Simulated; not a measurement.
# Sn8Cu8La4, a composed functional: a self-consistent calculation at fixed positions

Program: an electronic-structure code (development build), plane waves with its own PAW datasets. The cell is strained, with displaced atoms. It was generated, and needn't be a real material.

## Input

Lengths are in Å, energies in eV and positions fractional. Keys for the starting density, mixing and convergence are left out.

```yaml
crystal:
  lattice:
    - [8.980994, 0.008193, -0.003284]
    - [0.004097, 4.496335, -0.004133]
    - [-0.003866, -0.009729, 10.52739]
  atoms:
    - { symbol: Sn, position: [0.011878, 0.469566, 0.86311] }
    - { symbol: Sn, position: [0.496577, 0.503736, 0.885493] }
    - { symbol: Sn, position: [0.234149, 0.97427, 0.144827] }
    - { symbol: Sn, position: [0.748811, 0.012631, 0.103659] }
    - { symbol: Cu, position: [0.993969, 0.497274, 0.635445] }
    - { symbol: Cu, position: [0.515931, 0.469544, 0.629432] }
    - { symbol: Cu, position: [0.252132, 0.963502, 0.369533] }
    - { symbol: Cu, position: [0.743262, 0.990658, 0.371572] }
    - { symbol: La, position: [0.993477, 0.515399, 0.223979] }
    - { symbol: La, position: [0.504261, 0.49062, 0.237899] }
    - { symbol: La, position: [0.245856, 0.012272, 0.76961] }
    - { symbol: La, position: [0.746548, 0.018981, 0.757655] }
    - { symbol: Sn, position: [0.997535, 0.965863, 0.512269] }
    - { symbol: Sn, position: [0.509814, 0.002899, 0.512436] }
    - { symbol: Sn, position: [0.266156, 0.509856, 0.50278] }
    - { symbol: Sn, position: [0.761475, 0.534271, 0.488316] }
    - { symbol: Cu, position: [0.0004, 0.963812, 0.992917] }
    - { symbol: Cu, position: [0.496735, 0.994981, 0.007747] }
    - { symbol: Cu, position: [0.224753, 0.491319, 0.987728] }
    - { symbol: Cu, position: [0.748, 0.523116, 0.009089] }
kpoints:
  mp_grid: { grid: [2, 4, 2], shift: [0.5, 0.0, 0.5] }
magnetization:
  spin_polarized: false
scf:
  occupations: { method: fermi_dirac }
  lower_state_search: "off"
hamiltonian:
  pseudopotentials: { kind: paw }
  xc: { exchange: { rpw86: 0.6, rpbe: 0.4 }, correlation: pbe }
basis:
  ecutwfc: 420
```

## Result

- Free energy: -126769.8988 eV per cell, -6338.4949 eV per atom (its zero depends on the PAW datasets)
- Energy extrapolated to zero smearing: -126769.7945 eV per cell
- Valence electrons: 308
- k-points at the start of the run: 8
- Spin: not polarised

Electrons near each atom are the smooth valence density's integral over a sphere (radii in Å: Sn 1.40, Cu 1.40, La 1.40). The spheres may overlap, only waves up to 11 Å⁻¹ are summed, and the values aren't ionic charges.

| Atom | Electrons |
|---|---|
| Sn 1 | 12.60 |
| Sn 2 | 12.45 |
| Sn 3 | 12.46 |
| Sn 4 | 12.56 |
| Cu 5 | 18.81 |
| Cu 6 | 18.73 |
| Cu 7 | 18.74 |
| Cu 8 | 18.70 |
| La 9 | 8.22 |
| La 10 | 8.15 |
| La 11 | 8.20 |
| La 12 | 8.16 |
| Sn 13 | 12.41 |
| Sn 14 | 12.45 |
| Sn 15 | 12.38 |
| Sn 16 | 12.48 |
| Cu 17 | 18.63 |
| Cu 18 | 18.63 |
| Cu 19 | 18.68 |
| Cu 20 | 18.72 |

Long-wave Fourier components of the smooth valence density, as its integral over the cell times exp(-iG·r), in electrons:

| h k l | d, Å | Re | Im |
|---|---|---|---|
| 0 0 1 | 10.527 | 12.2 | 2.43 |
| 1 0 0 | 8.981 | 2.58 | 2.82 |
| 1 0 -1 | 6.835 | 3.67 | -5.52 |
| 1 0 1 | 6.830 | 4.92 | 1.40 |
| 0 0 2 | 5.264 | 79.1 | -2.08 |
| 1 0 -2 | 4.543 | -9.22 | 5.19 |
| 1 0 2 | 4.540 | 4.93 | 6.56 |
| 0 1 0 | 4.496 | -0.36 | 10.2 |
| 2 0 0 | 4.490 | 0.81 | -9.23 |
| 0 1 -1 | 4.138 | -10.5 | 49.4 |
| 0 1 1 | 4.132 | 8.66 | -50.8 |
| 2 0 -1 | 4.131 | 0.50 | -61.3 |
| 2 0 1 | 4.129 | 2.97 | 46.4 |
| 1 1 0 | 4.024 | -1.95 | 6.46 |

This state isn't known to be the ground state.
